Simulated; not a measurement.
# Ag2K4F8, PBE: a self-consistent calculation at fixed positions

Program: an electronic-structure code (development build), plane waves with its own PAW datasets. The cell is strained, with displaced atoms. It was generated, and needn't be a real material.

## Input

Lengths are in Å, energies in eV and positions fractional. Keys for the starting density, mixing and convergence are left out.

```yaml
crystal:
  lattice:
    - [5.934846, 0.16001, -0.022276]
    - [2.803945, -6.19141, 0.018848]
    - [0.023191, 0.030555, -6.241675]
  atoms:
    - { symbol: Ag, position: [0.493623, 0.984262, 0.478354] }
    - { symbol: Ag, position: [0.004417, 0.984399, 0.975179] }
    - { symbol: K, position: [0.138772, 0.737747, 0.482828] }
    - { symbol: K, position: [0.343652, 0.320333, 0.997084] }
    - { symbol: K, position: [0.856641, 0.289393, 0.490445] }
    - { symbol: K, position: [0.64109, 0.711839, 0.032897] }
    - { symbol: F, position: [0.662797, 0.677333, 0.44204] }
    - { symbol: F, position: [0.836942, 0.336835, 0.917057] }
    - { symbol: F, position: [0.346052, 0.315009, 0.577877] }
    - { symbol: F, position: [0.15891, 0.683853, 0.078269] }
    - { symbol: F, position: [0.275126, 0.964253, 0.745944] }
    - { symbol: F, position: [0.231128, 0.070027, 0.237254] }
    - { symbol: F, position: [0.723666, 0.063239, 0.224795] }
    - { symbol: F, position: [0.78856, 0.954801, 0.750595] }
kpoints:
  mp_grid: { grid: [4, 3, 3], shift: [0.0, 0.5, 0.5] }
magnetization:
  spin_polarized: false
scf:
  occupations: { method: fermi_dirac, width: 0.0534 }
  lower_state_search: "off"
hamiltonian:
  pseudopotentials: { kind: paw }
  xc: pbe
basis:
  ecutwfc: 420
```

## Result

- Free energy: -27804.5563 eV per cell, -1986.0397 eV per atom (its zero depends on the PAW datasets)
- Energy extrapolated to zero smearing: -27804.5239 eV per cell
- Valence electrons: 130
- k-points at the start of the run: 19
- Spin: not polarised

Electrons near each atom are the smooth valence density's integral over a sphere (radii in Å: Ag 1.40, K 1.40, F 0.96). The spheres may overlap, only waves up to 11 Å⁻¹ are summed, and the values aren't ionic charges.

| Atom | Electrons |
|---|---|
| Ag 1 | 18.22 |
| Ag 2 | 18.27 |
| K 3 | 7.87 |
| K 4 | 7.89 |
| K 5 | 7.87 |
| K 6 | 7.87 |
| F 7 | 6.73 |
| F 8 | 6.67 |
| F 9 | 6.66 |
| F 10 | 6.73 |
| F 11 | 6.70 |
| F 12 | 6.70 |
| F 13 | 6.68 |
| F 14 | 6.71 |

Long-wave Fourier components of the smooth valence density, as its integral over the cell times exp(-iG·r), in electrons:

| h k l | d, Å | Re | Im |
|---|---|---|---|
| 0 1 0 | 6.264 | 39.7 | 2.09 |
| 0 0 1 | 6.241 | 0.87 | -1.27 |
| 1 0 0 | 5.472 | 0.61 | -1.24 |
| 1 1 0 | 5.253 | 0.78 | -1.50 |
| 0 1 -1 | 4.442 | -5.06 | -1.09 |
| 0 1 1 | 4.401 | 2.37 | 0.52 |
| 1 0 1 | 4.136 | 26.0 | 4.53 |
| 1 0 -1 | 4.093 | 25.9 | -4.91 |
| 1 1 1 | 4.023 | 25.0 | 9.23 |
| 1 1 -1 | 4.014 | 25.9 | 0.40 |
| 1 -1 0 | 3.503 | 1.50 | -2.20 |
| 1 2 0 | 3.332 | 0.71 | 0.92 |
| 0 2 0 | 3.132 | 11.0 | 6.12 |
| 0 0 2 | 3.121 | 36.3 | 3.59 |

This state isn't known to be the ground state.
